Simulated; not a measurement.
# Sn3Ca, PBE: a self-consistent calculation at fixed positions

Program: an electronic-structure code (development build), plane waves with its own PAW datasets. The cell is a known structure type with other elements put in, then strained and with its atoms displaced. It was generated, and needn't be a real material.

## Input

Lengths are in Å, energies in eV and positions fractional. Keys for the starting density, mixing and convergence are left out.

```yaml
crystal:
  lattice:
    - [4.755936, -0.0086, -0.054401]
    - [-0.0086, 4.6679, 0.04777]
    - [-0.054401, 0.04777, 4.841877]
  atoms:
    - { symbol: Sn, position: [0.948385, 0.489683, 0.473093] }
    - { symbol: Sn, position: [0.530563, 0.009288, 0.505187] }
    - { symbol: Sn, position: [0.470519, 0.468587, 0.982862] }
    - { symbol: Ca, position: [0.014811, 0.994566, 0.008933] }
kpoints:
  mp_grid: { grid: [4, 4, 4], shift: [0.0, 0.0, 0.5] }
magnetization:
  spin_polarized: false
scf:
  occupations: { method: fermi_dirac, width: 0.0143 }
  lower_state_search: "off"
hamiltonian:
  pseudopotentials: { kind: paw }
  xc: pbe
basis:
  ecutwfc: 420
```

## Result

- Free energy: -19890.9368 eV per cell, -4972.7342 eV per atom (its zero depends on the PAW datasets)
- Energy extrapolated to zero smearing: -19890.9362 eV per cell
- Valence electrons: 52
- k-points at the start of the run: 32
- Spin: not polarised

Electrons near each atom are the smooth valence density's integral over a sphere (radii in Å: Sn 1.40, Ca 1.40). The spheres may overlap, only waves up to 11 Å⁻¹ are summed, and the values aren't ionic charges.

| Atom | Electrons |
|---|---|
| Sn 1 | 12.21 |
| Sn 2 | 12.21 |
| Sn 3 | 12.19 |
| Ca 4 | 8.48 |

Long-wave Fourier components of the smooth valence density, as its integral over the cell times exp(-iG·r), in electrons:

| h k l | d, Å | Re | Im |
|---|---|---|---|
| 0 0 1 | 4.840 | -3.34 | -0.75 |
| 1 0 0 | 4.755 | -3.62 | 2.84 |
| 0 1 0 | 4.667 | -3.18 | -3.21 |
| 1 0 -1 | 3.431 | -2.87 | -3.77 |
| 0 1 1 | 3.394 | -2.66 | 0.05 |
| 1 0 1 | 3.354 | -1.70 | -9.69 |
| 1 -1 0 | 3.336 | -2.52 | -1.97 |
| 0 1 -1 | 3.327 | -2.88 | -0.94 |
| 1 1 0 | 3.325 | -2.58 | 1.77 |
| 1 -1 -1 | 2.787 | 27.9 | -1.36 |
| 1 1 -1 | 2.743 | 26.9 | 2.03 |
| 1 1 1 | 2.739 | 25.2 | 4.79 |
| 1 -1 1 | 2.709 | 26.4 | 1.62 |
| 0 0 2 | 2.420 | 23.7 | 2.65 |

This state isn't known to be the ground state.
